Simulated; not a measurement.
# Br, r2SCAN: a self-consistent calculation at fixed positions

Program: an electronic-structure code (development build), plane waves with its own PAW datasets. The cell is a known structure type with other elements put in, at an estimated volume. It was generated, and needn't be a real material.

## Input

Lengths are in Å, energies in eV and positions fractional. Keys for the starting density, mixing and convergence are left out.

```yaml
crystal:
  lattice:
    - [-2.020158, 2.020158, 2.020158]
    - [2.020158, -2.020158, 2.020158]
    - [2.020158, 2.020158, -2.020158]
  atoms:
    - { symbol: Br, position: [0.0, 0.0, 0.0] }
kpoints:
  mp_grid: { grid: [6, 6, 6], shift: [0.0, 0.0, 0.0] }
magnetization:
  spin_polarized: false
scf:
  occupations: { method: gaussian, width: 0.2865 }
  lower_state_search: "off"
hamiltonian:
  pseudopotentials: { kind: paw }
  xc: r2scan
basis:
  ecutwfc: 500
```

## Result

- Free energy: -2792.1444 eV per cell, -2792.1444 eV per atom (its zero depends on the PAW datasets)
- Energy extrapolated to zero smearing: -2792.1017 eV per cell
- Valence electrons: 7
- k-points at the start of the run: 16
- Spin: not polarised

Electrons near each atom are the smooth valence density's integral over a sphere (radii in Å: Br 1.40). The spheres may overlap, only waves up to 11 Å⁻¹ are summed, and the values aren't ionic charges.

| Atom | Electrons |
|---|---|
| Br 1 | 5.72 |

Long-wave Fourier components of the smooth valence density, as its integral over the cell times exp(-iG·r), in electrons:

| h k l | d, Å | Re | Im |
|---|---|---|---|
| 0 0 1 | 2.857 | 2.50 | 0.00 |
| 0 1 0 | 2.857 | 2.50 | 0.00 |
| 0 1 -1 | 2.857 | 2.50 | 0.00 |
| 1 0 0 | 2.857 | 2.50 | 0.00 |
| 1 0 -1 | 2.857 | 2.50 | 0.00 |
| 1 -1 0 | 2.857 | 2.50 | 0.00 |
| 1 1 -1 | 2.020 | 0.79 | 0.00 |
| 1 -1 1 | 2.020 | 0.79 | 0.00 |
| 1 -1 -1 | 2.020 | 0.79 | 0.00 |
| 2 -1 0 | 1.649 | 0.12 | 0.00 |
| 0 1 1 | 1.649 | 0.12 | 0.00 |
| 0 1 -2 | 1.649 | 0.12 | 0.00 |
| 0 2 -1 | 1.649 | 0.12 | 0.00 |
| 1 0 1 | 1.649 | 0.12 | 0.00 |

This state isn't known to be the ground state.
